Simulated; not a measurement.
# Au2Al4, r2SCAN: a self-consistent calculation at fixed positions

Program: an electronic-structure code (development build), plane waves with its own PAW datasets. The cell is a known structure type with other elements put in, then strained and with its atoms displaced. It was generated, and needn't be a real material.

## Input

Lengths are in Å, energies in eV and positions fractional. Keys for the starting density, mixing and convergence are left out.

```yaml
crystal:
  lattice:
    - [0.059679, 3.496035, 3.451622]
    - [3.449267, 0.000118, 3.511184]
    - [3.464717, 3.571047, -0.015333]
  atoms:
    - { symbol: Au, position: [0.029714, 0.943209, 0.097916] }
    - { symbol: Au, position: [0.224033, 0.28747, 0.29222] }
    - { symbol: Al, position: [0.644567, 0.638353, 0.662831] }
    - { symbol: Al, position: [0.210009, 0.630204, 0.611956] }
    - { symbol: Al, position: [0.525693, 0.641635, 0.087621] }
    - { symbol: Al, position: [0.60683, 0.091264, 0.671025] }
kpoints:
  mp_grid: { grid: [5, 5, 5], shift: [0.5, 0.5, 0.0] }
magnetization:
  spin_polarized: false
scf:
  occupations: { method: fermi_dirac }
  lower_state_search: "off"
hamiltonian:
  pseudopotentials: { kind: paw }
  xc: r2scan
basis:
  ecutwfc: 500
```

## Result

- Free energy: -28480.1488 eV per cell, -4746.6915 eV per atom (its zero depends on the PAW datasets)
- Energy extrapolated to zero smearing: -28480.1099 eV per cell
- Valence electrons: 50
- k-points at the start of the run: 63
- Spin: not polarised

Electrons near each atom are the smooth valence density's integral over a sphere (radii in Å: Au 1.40, Al 1.40). The spheres may overlap, only waves up to 11 Å⁻¹ are summed, and the values aren't ionic charges.

| Atom | Electrons |
|---|---|
| Au 1 | 18.30 |
| Au 2 | 18.12 |
| Al 3 | 3.08 |
| Al 4 | 2.73 |
| Al 5 | 3.74 |
| Al 6 | 2.78 |

Long-wave Fourier components of the smooth valence density, as its integral over the cell times exp(-iG·r), in electrons:

| h k l | d, Å | Re | Im |
|---|---|---|---|
| 0 0 1 | 4.060 | 6.86 | -19.8 |
| 1 1 1 | 4.039 | 16.9 | 5.19 |
| 0 1 0 | 4.037 | 8.68 | -6.70 |
| 1 0 0 | 3.947 | 13.6 | -15.9 |
| 1 0 1 | 3.532 | -4.86 | -8.58 |
| 1 1 0 | 3.488 | 0.28 | 3.03 |
| 0 1 1 | 3.426 | 0.84 | 3.02 |
| 0 1 -1 | 2.509 | 15.4 | 8.40 |
| 1 1 2 | 2.487 | 12.9 | -14.0 |
| 1 2 1 | 2.461 | 17.6 | -5.99 |
| 2 1 1 | 2.456 | 17.0 | -6.93 |
| 1 -1 0 | 2.433 | 16.8 | -0.99 |
| 1 0 -1 | 2.429 | 17.2 | 7.99 |
| 1 0 2 | 2.145 | 3.80 | -0.70 |

This state isn't known to be the ground state.
